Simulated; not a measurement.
# Pr2Si2O7Ru, a composed functional: a self-consistent calculation at fixed positions

Program: an electronic-structure code (development build), plane waves with its own PAW datasets. The cell is a crystal's, with a point defect. It was generated, and needn't be a real material.

## Input

Lengths are in Å, energies in eV and positions fractional. Keys for the starting density, mixing and convergence are left out.

```yaml
crystal:
  lattice:
    - [3.750585, 4.826005, -0.052426]
    - [3.771832, -4.842267, -0.018131]
    - [1.13688, 0.015535, -5.040782]
  atoms:
    - { symbol: Pr, position: [0.305132, 0.6829, 0.009394] }
    - { symbol: Pr, position: [0.703782, 0.311431, 0.993374] }
    - { symbol: Si, position: [0.241447, 0.223662, 0.583203] }
    - { symbol: Si, position: [0.784242, 0.772321, 0.417384] }
    - { symbol: O, position: [0.006738, 0.008579, 0.497433] }
    - { symbol: O, position: [0.394272, 0.384731, 0.265842] }
    - { symbol: O, position: [0.629828, 0.614834, 0.722724] }
    - { symbol: O, position: [0.407767, 0.112357, 0.785454] }
    - { symbol: O, position: [0.918693, 0.615656, 0.205476] }
    - { symbol: O, position: [0.610656, 0.924528, 0.222825] }
    - { symbol: O, position: [0.090393, 0.381181, 0.786505] }
    - { symbol: Ru, position: [0.099677, 0.079959, 0.143819] }
kpoints:
  mp_grid: { grid: [3, 3, 4], shift: [0.5, 0.0, 0.5] }
magnetization:
  spin_polarized: false
scf:
  occupations: { method: fermi_dirac }
  lower_state_search: "off"
hamiltonian:
  pseudopotentials: { kind: paw }
  xc:
    exchange: { pbe: { weight: 1.0, kappa: 0.937, mu: 0.2443 } }
    correlation: lyp
total_charge: 1
basis:
  ecutwfc: 420
```

## Result

- Free energy: -25106.8567 eV per cell, -2092.2381 eV per atom (its zero depends on the PAW datasets)
- Energy extrapolated to zero smearing: -25106.3508 eV per cell
- Valence electrons: 91
- k-points at the start of the run: 18
- Spin: not polarised

Electrons near each atom are the smooth valence density's integral over a sphere (radii in Å: Pr 1.40, Si 1.40, O 0.95, Ru 1.40). The spheres may overlap, only waves up to 11 Å⁻¹ are summed, and the values aren't ionic charges.

| Atom | Electrons |
|---|---|
| Pr 1 | 10.30 |
| Pr 2 | 10.34 |
| Si 3 | 4.80 |
| Si 4 | 4.73 |
| O 5 | 5.87 |
| O 6 | 5.73 |
| O 7 | 5.74 |
| O 8 | 5.71 |
| O 9 | 5.69 |
| O 10 | 5.62 |
| O 11 | 5.68 |
| Ru 12 | 15.45 |

Long-wave Fourier components of the smooth valence density, as its integral over the cell times exp(-iG·r), in electrons:

| h k l | d, Å | Re | Im |
|---|---|---|---|
| 0 1 0 | 5.854 | 3.22 | -8.14 |
| 1 0 0 | 5.821 | 3.56 | -7.17 |
| 0 0 1 | 5.030 | 20.5 | -10.7 |
| 1 -1 0 | 4.834 | 13.2 | -2.24 |
| 1 0 1 | 4.214 | -3.06 | -12.1 |
| 0 1 1 | 4.205 | -0.95 | -13.0 |
| 1 1 0 | 3.661 | 2.48 | -8.74 |
| 0 1 -1 | 3.517 | -6.82 | 4.86 |
| 1 -1 1 | 3.498 | -13.5 | -8.20 |
| 1 0 -1 | 3.497 | -1.86 | 3.12 |
| 1 -1 -1 | 3.473 | -12.5 | 6.96 |
| 1 1 1 | 3.348 | 13.2 | -9.51 |
| 1 -2 0 | 2.956 | 14.9 | 4.14 |
| 2 -1 0 | 2.943 | 14.1 | -6.36 |

This state isn't known to be the ground state.
